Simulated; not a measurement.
# O7SnBa3ZnWSr2, LDA: a self-consistent calculation at fixed positions

Program: an electronic-structure code (development build), plane waves with its own PAW datasets. The cell is a stack of two films. It was generated, and needn't be a real material.

## Input

Lengths are in Å, energies in eV and positions fractional. Keys for the starting density, mixing and convergence are left out.

```yaml
crystal:
  lattice:
    - [5.547182, -0.012623, -0.010898]
    - [-0.012623, 5.592635, 0.010103]
    - [-0.018993, 0.017608, 9.765839]
  atoms:
    - { symbol: O, position: [0.814678, 0.626123, 0.408532] }
    - { symbol: Sn, position: [0.313967, 0.114586, 0.138652] }
    - { symbol: Ba, position: [0.831921, 0.121487, 0.410072] }
    - { symbol: Ba, position: [0.809682, 0.633644, 0.136651] }
    - { symbol: Ba, position: [0.356069, 0.628508, 0.406621] }
    - { symbol: Zn, position: [0.683301, 0.065042, 0.899705] }
    - { symbol: W, position: [0.162396, 0.56388, 0.899958] }
    - { symbol: O, position: [0.457707, 0.831473, 0.891412] }
    - { symbol: O, position: [0.667011, 0.059204, 0.682651] }
    - { symbol: O, position: [0.899679, 0.283647, 0.893828] }
    - { symbol: O, position: [0.168954, 0.575335, 0.673097] }
    - { symbol: O, position: [0.412336, 0.291014, 0.905432] }
    - { symbol: O, position: [0.888444, 0.849039, 0.894173] }
    - { symbol: Sr, position: [0.210145, 0.077563, 0.675801] }
    - { symbol: Sr, position: [0.667547, 0.562397, 0.676895] }
kpoints:
  mp_grid: { grid: [3, 3, 2], shift: [0.5, 0.5, 0.0] }
magnetization:
  spin_polarized: false
scf:
  occupations: { method: fermi_dirac }
hamiltonian:
  pseudopotentials: { kind: paw }
  xc: lda
basis:
  ecutwfc: 420
```

## Result

- Free energy: -47373.6749 eV per cell, -3158.2450 eV per atom (its zero depends on the PAW datasets)
- Energy extrapolated to zero smearing: -47373.5728 eV per cell
- Valence electrons: 132
- k-points at the start of the run: 10
- Spin: not polarised

Electrons near each atom are the smooth valence density's integral over a sphere (radii in Å: O 0.95, Sn 1.40, Ba 1.40, Zn 1.40, W 1.40, Sr 1.40). The spheres may overlap, only waves up to 11 Å⁻¹ are summed, and the values aren't ionic charges.

| Atom | Electrons |
|---|---|
| O 1 | 5.55 |
| Sn 2 | 12.10 |
| Ba 3 | 7.39 |
| Ba 4 | 7.41 |
| Ba 5 | 7.41 |
| Zn 6 | 13.61 |
| W 7 | 12.14 |
| O 8 | 5.59 |
| O 9 | 5.52 |
| O 10 | 5.66 |
| O 11 | 5.52 |
| O 12 | 5.59 |
| O 13 | 5.70 |
| Sr 14 | 8.03 |
| Sr 15 | 8.02 |

Long-wave Fourier components of the smooth valence density, as its integral over the cell times exp(-iG·r), in electrons:

| h k l | d, Å | Re | Im |
|---|---|---|---|
| 0 0 1 | 9.766 | 19.8 | 25.9 |
| 0 1 0 | 5.593 | 3.16 | 0.38 |
| 1 0 0 | 5.547 | -2.42 | 3.46 |
| 0 0 2 | 4.883 | 1.32 | 20.1 |
| 0 1 1 | 4.861 | 9.01 | -5.36 |
| 0 1 -1 | 4.846 | 7.25 | -7.37 |
| 1 0 -1 | 4.831 | 0.08 | -4.15 |
| 1 0 1 | 4.815 | -3.79 | -5.46 |
| 1 -1 0 | 3.947 | -7.34 | 3.05 |
| 1 1 0 | 3.929 | -12.9 | 11.3 |
| 0 1 2 | 3.685 | -6.79 | -2.24 |
| 1 0 -2 | 3.672 | 14.9 | -0.31 |
| 0 1 -2 | 3.672 | 2.90 | 4.50 |
| 1 -1 -1 | 3.666 | 7.38 | 10.7 |

This state isn't known to be the ground state.
